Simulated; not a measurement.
# KCd4P3, a composed functional: a self-consistent calculation at fixed positions

Program: an electronic-structure code (development build), plane waves with its own PAW datasets. The cell is a known structure type with other elements put in, at an estimated volume, with no exact symmetry. It was generated, and needn't be a real material.

## Input

Lengths are in Å, energies in eV and positions fractional. Keys for the starting density, mixing and convergence are left out.

```yaml
crystal:
  lattice:
    - [4.27656793, 0.02508627, 0.03099555]
    - [-2.11655867, 3.65329439, -0.01029226]
    - [-2.04707355, 1.2256874, 11.57599628]
  atoms:
    - { symbol: K, position: [0.456798, 0.481415, 0.527732] }
    - { symbol: Cd, position: [0.054211, 0.912978, 0.291013] }
    - { symbol: Cd, position: [0.882083, 0.067718, 0.739628] }
    - { symbol: Cd, position: [0.410029, 0.695842, 0.935288] }
    - { symbol: Cd, position: [0.691153, 0.330135, 0.09949] }
    - { symbol: P, position: [0.328435, 0.885648, 0.65314] }
    - { symbol: P, position: [0.785208, 0.275593, 0.294426] }
    - { symbol: P, position: [0.09412, 0.103792, 0.99443] }
kpoints:
  mp_grid: { grid: [5, 5, 2], shift: [0.5, 0.5, 0.5] }
magnetization:
  spin_polarized: false
scf:
  occupations: { method: fermi_dirac }
  lower_state_search: "off"
hamiltonian:
  pseudopotentials: { kind: paw }
  xc:
    exchange: { pbe: { weight: 1.0, kappa: 0.824, mu: 0.1291 } }
    correlation: pbesol
basis:
  ecutwfc: 420
```

## Result

- Free energy: -36495.5768 eV per cell, -4561.9471 eV per atom (its zero depends on the PAW datasets)
- Energy extrapolated to zero smearing: -36495.5594 eV per cell
- Valence electrons: 104
- k-points at the start of the run: 25
- Spin: not polarised

Electrons near each atom are the smooth valence density's integral over a sphere (radii in Å: K 1.40, Cd 1.40, P 1.39). The spheres may overlap, only waves up to 11 Å⁻¹ are summed, and the values aren't ionic charges.

| Atom | Electrons |
|---|---|
| K 1 | 8.02 |
| Cd 2 | 18.98 |
| Cd 3 | 18.89 |
| Cd 4 | 18.96 |
| Cd 5 | 19.02 |
| P 6 | 4.64 |
| P 7 | 4.88 |
| P 8 | 4.76 |

Long-wave Fourier components of the smooth valence density, as its integral over the cell times exp(-iG·r), in electrons:

| h k l | d, Å | Re | Im |
|---|---|---|---|
| 0 0 1 | 11.589 | 19.5 | -2.04 |
| 0 0 2 | 5.794 | -9.15 | -1.45 |
| 0 0 3 | 3.863 | 16.8 | 1.59 |
| 1 0 0 | 3.697 | 2.89 | 8.29 |
| 1 -1 -1 | 3.650 | 22.1 | 3.27 |
| 0 1 0 | 3.644 | 11.9 | -0.53 |
| 1 0 -1 | 3.620 | -13.1 | 12.2 |
| 1 -1 0 | 3.603 | 5.74 | 5.57 |
| 0 1 1 | 3.589 | -11.0 | 4.09 |
| 1 0 1 | 3.432 | -11.2 | -1.45 |
| 0 1 -1 | 3.374 | -4.91 | -4.52 |
| 1 -1 -2 | 3.371 | 5.43 | -5.43 |
| 1 -1 1 | 3.264 | -49.1 | 7.93 |
| 1 0 -2 | 3.256 | -53.2 | -14.6 |

This state isn't known to be the ground state.
